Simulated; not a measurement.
# RbScS2, PBE: a self-consistent calculation at fixed positions

Program: an electronic-structure code (development build), plane waves with its own PAW datasets. The cell is strained, with displaced atoms. It was generated, and needn't be a real material.

## Input

Lengths are in Å, energies in eV and positions fractional. Keys for the starting density, mixing and convergence are left out.

```yaml
crystal:
  lattice:
    - [1.985646, 3.417498, 0.02118]
    - [-1.965804, 3.406042, 0.039542]
    - [-0.04282, -2.205381, 7.630384]
  atoms:
    - { symbol: Rb, position: [0.003032, 0.943232, 0.994239] }
    - { symbol: Sc, position: [0.446161, 0.468278, 0.494837] }
    - { symbol: S, position: [0.195752, 0.308498, 0.68791] }
    - { symbol: S, position: [0.750237, 0.759726, 0.286433] }
kpoints:
  mp_grid: { grid: [5, 5, 3], shift: [0.5, 0.0, 0.0] }
magnetization:
  spin_polarized: false
scf:
  occupations: { method: fermi_dirac }
  lower_state_search: "off"
hamiltonian:
  pseudopotentials: { kind: paw }
  xc: pbe
basis:
  ecutwfc: 420
```

## Result

- Free energy: -7213.6172 eV per cell, -1803.4043 eV per atom (its zero depends on the PAW datasets)
- Energy extrapolated to zero smearing: -7213.6172 eV per cell
- Valence electrons: 32
- k-points at the start of the run: 38
- Spin: not polarised

Electrons near each atom are the smooth valence density's integral over a sphere (radii in Å: Rb 1.40, Sc 1.40, S 1.32). The spheres may overlap, only waves up to 11 Å⁻¹ are summed, and the values aren't ionic charges.

| Atom | Electrons |
|---|---|
| Rb 1 | 7.51 |
| Sc 2 | 9.42 |
| S 3 | 5.38 |
| S 4 | 5.31 |

Long-wave Fourier components of the smooth valence density, as its integral over the cell times exp(-iG·r), in electrons:

| h k l | d, Å | Re | Im |
|---|---|---|---|
| 0 0 1 | 7.649 | -5.35 | -0.33 |
| 0 0 2 | 3.825 | 6.67 | -0.11 |
| 1 0 0 | 3.391 | -0.52 | -2.20 |
| 0 1 0 | 3.382 | -3.16 | 0.52 |
| 1 1 -1 | 3.365 | 0.52 | -2.13 |
| 1 1 0 | 3.286 | 3.93 | 5.33 |
| 1 0 -1 | 3.284 | 4.90 | 1.25 |
| 0 1 -1 | 3.254 | 5.73 | 4.19 |
| 0 1 1 | 2.954 | 15.0 | 2.30 |
| 1 0 1 | 2.944 | 14.3 | 3.45 |
| 1 1 -2 | 2.909 | 13.3 | 2.92 |
| 1 1 1 | 2.762 | 0.03 | -1.82 |
| 1 0 -2 | 2.745 | 0.07 | -1.91 |
| 0 1 -2 | 2.715 | 0.64 | -0.92 |

This state isn't known to be the ground state.
